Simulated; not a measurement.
# Cd2V4O8, r2SCAN: a self-consistent calculation at fixed positions

Program: an electronic-structure code (development build), plane waves with its own PAW datasets. The cell is a known structure type with other elements put in, at an estimated volume. It was generated, and needn't be a real material.

## Input

Lengths are in Å, energies in eV and positions fractional. Keys for the starting density, mixing and convergence are left out.

```yaml
crystal:
  lattice:
    - [0.0, 4.33765723, 4.33765723]
    - [4.33765723, 0.0, 4.33765723]
    - [4.33765723, 4.33765723, 0.0]
  atoms:
    - { symbol: Cd, position: [0.0, 0.0, 0.0] }
    - { symbol: Cd, position: [0.25, 0.25, 0.25] }
    - { symbol: V, position: [0.625, 0.625, 0.625] }
    - { symbol: V, position: [0.125, 0.625, 0.625] }
    - { symbol: V, position: [0.625, 0.625, 0.125] }
    - { symbol: V, position: [0.625, 0.125, 0.625] }
    - { symbol: O, position: [0.385, 0.385, 0.385] }
    - { symbol: O, position: [0.405, 0.865, 0.865] }
    - { symbol: O, position: [0.385, 0.385, 0.845] }
    - { symbol: O, position: [0.865, 0.405, 0.865] }
    - { symbol: O, position: [0.845, 0.385, 0.385] }
    - { symbol: O, position: [0.865, 0.865, 0.865] }
    - { symbol: O, position: [0.385, 0.845, 0.385] }
    - { symbol: O, position: [0.865, 0.865, 0.405] }
kpoints:
  mp_grid: { grid: [4, 4, 4], shift: [0.0, 0.0, 0.0] }
magnetization:
  spin_polarized: false
scf:
  occupations: { method: cold, width: 0.1191 }
  lower_state_search: "off"
hamiltonian:
  pseudopotentials: { kind: paw }
  xc: r2scan
basis:
  ecutwfc: 500
```

## Result

- Free energy: -32758.7383 eV per cell, -2339.9099 eV per atom (its zero depends on the PAW datasets)
- Energy extrapolated to zero smearing: -32758.7356 eV per cell
- Valence electrons: 140
- k-points at the start of the run: 8
- Spin: not polarised

Electrons near each atom are the smooth valence density's integral over a sphere (radii in Å: Cd 1.40, V 1.40, O 0.95). The spheres may overlap, only waves up to 11 Å⁻¹ are summed, and the values aren't ionic charges.

| Atom | Electrons |
|---|---|
| Cd 1 | 19.23 |
| Cd 2 | 19.23 |
| V 3 | 12.40 |
| V 4 | 12.40 |
| V 5 | 12.40 |
| V 6 | 12.40 |
| O 7 | 5.75 |
| O 8 | 5.75 |
| O 9 | 5.75 |
| O 10 | 5.75 |
| O 11 | 5.75 |
| O 12 | 5.75 |
| O 13 | 5.75 |
| O 14 | 5.75 |

Long-wave Fourier components of the smooth valence density, as its integral over the cell times exp(-iG·r), in electrons:

| h k l | d, Å | Re | Im |
|---|---|---|---|
| 0 0 1 | 5.009 | -1.03 | 1.03 |
| 0 1 0 | 5.009 | -1.03 | 1.03 |
| 1 0 0 | 5.009 | -1.03 | 1.03 |
| 1 1 1 | 5.009 | -1.03 | -1.03 |
| 0 1 -1 | 3.067 | 27.8 | 0.00 |
| 1 0 -1 | 3.067 | 27.8 | 0.00 |
| 1 1 2 | 3.067 | 27.8 | 0.00 |
| 1 2 1 | 3.067 | 27.8 | 0.00 |
| 1 -1 0 | 3.067 | 27.8 | 0.00 |
| 2 1 1 | 3.067 | 27.8 | 0.00 |
| 0 1 2 | 2.616 | 22.0 | 22.0 |
| 0 2 1 | 2.616 | 22.0 | 22.0 |
| 1 0 2 | 2.616 | 22.0 | 22.0 |
| 1 2 2 | 2.616 | 22.0 | -22.0 |

This state isn't known to be the ground state.
